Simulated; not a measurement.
# H3CaCo, a composed functional: a self-consistent calculation at fixed positions

Program: an electronic-structure code (development build), plane waves with its own PAW datasets. The cell is a known structure type with other elements put in, then strained and with its atoms displaced. It was generated, and needn't be a real material.

## Input

Lengths are in Å, energies in eV and positions fractional. Keys for the starting density, mixing and convergence are left out.

```yaml
crystal:
  lattice:
    - [3.578417, 0.034297, 0.039991]
    - [0.034297, 3.658091, -0.084492]
    - [0.039991, -0.084492, 3.495128]
  atoms:
    - { symbol: H, position: [0.519896, 0.989877, 0.99929] }
    - { symbol: H, position: [0.991457, 0.480274, 0.992673] }
    - { symbol: H, position: [0.99576, 0.038058, 0.552679] }
    - { symbol: Ca, position: [0.5417, 0.476151, 0.553022] }
    - { symbol: Co, position: [0.987622, 0.933526, 0.022238] }
kpoints:
  mp_grid: { grid: [5, 5, 5], shift: [0.5, 0.0, 0.5] }
magnetization:
  spin_polarized: false
scf:
  occupations: { method: fermi_dirac }
  lower_state_search: "off"
hamiltonian:
  pseudopotentials: { kind: paw }
  xc: { exchange: r2scan, correlation: pbesol }
basis:
  ecutwfc: 500
```

## Result

- Free energy: -7011.0342 eV per cell, -1402.2068 eV per atom (its zero depends on the PAW datasets)
- Energy extrapolated to zero smearing: -7010.9995 eV per cell
- Valence electrons: 30
- k-points at the start of the run: 63
- Spin: not polarised

Electrons near each atom are the smooth valence density's integral over a sphere (radii in Å: H 0.66, Ca 1.40, Co 1.39). The spheres may overlap, only waves up to 11 Å⁻¹ are summed, and the values aren't ionic charges.

| Atom | Electrons |
|---|---|
| H 1 | 0.70 |
| H 2 | 0.70 |
| H 3 | 0.70 |
| Ca 4 | 8.51 |
| Co 5 | 16.90 |

Long-wave Fourier components of the smooth valence density, as its integral over the cell times exp(-iG·r), in electrons:

| h k l | d, Å | Re | Im |
|---|---|---|---|
| 0 1 0 | 3.654 | 6.98 | 4.44 |
| 1 0 0 | 3.577 | 8.29 | 2.94 |
| 0 0 1 | 3.491 | 8.34 | 0.50 |
| 0 1 -1 | 2.587 | 13.6 | 8.39 |
| 1 1 0 | 2.582 | 14.4 | 4.81 |
| 1 -1 0 | 2.531 | 14.6 | -5.43 |
| 1 0 1 | 2.528 | 14.8 | -3.03 |
| 1 0 -1 | 2.470 | 15.1 | 2.65 |
| 0 1 1 | 2.467 | 14.9 | 2.55 |
| 1 -1 1 | 2.099 | 4.55 | -1.85 |
| 1 1 -1 | 2.093 | 2.78 | 4.99 |
| 1 1 1 | 2.059 | 4.42 | 5.24 |
| 1 -1 -1 | 2.003 | 4.51 | -1.75 |
| 0 2 0 | 1.827 | 9.99 | 7.41 |

This state isn't known to be the ground state.
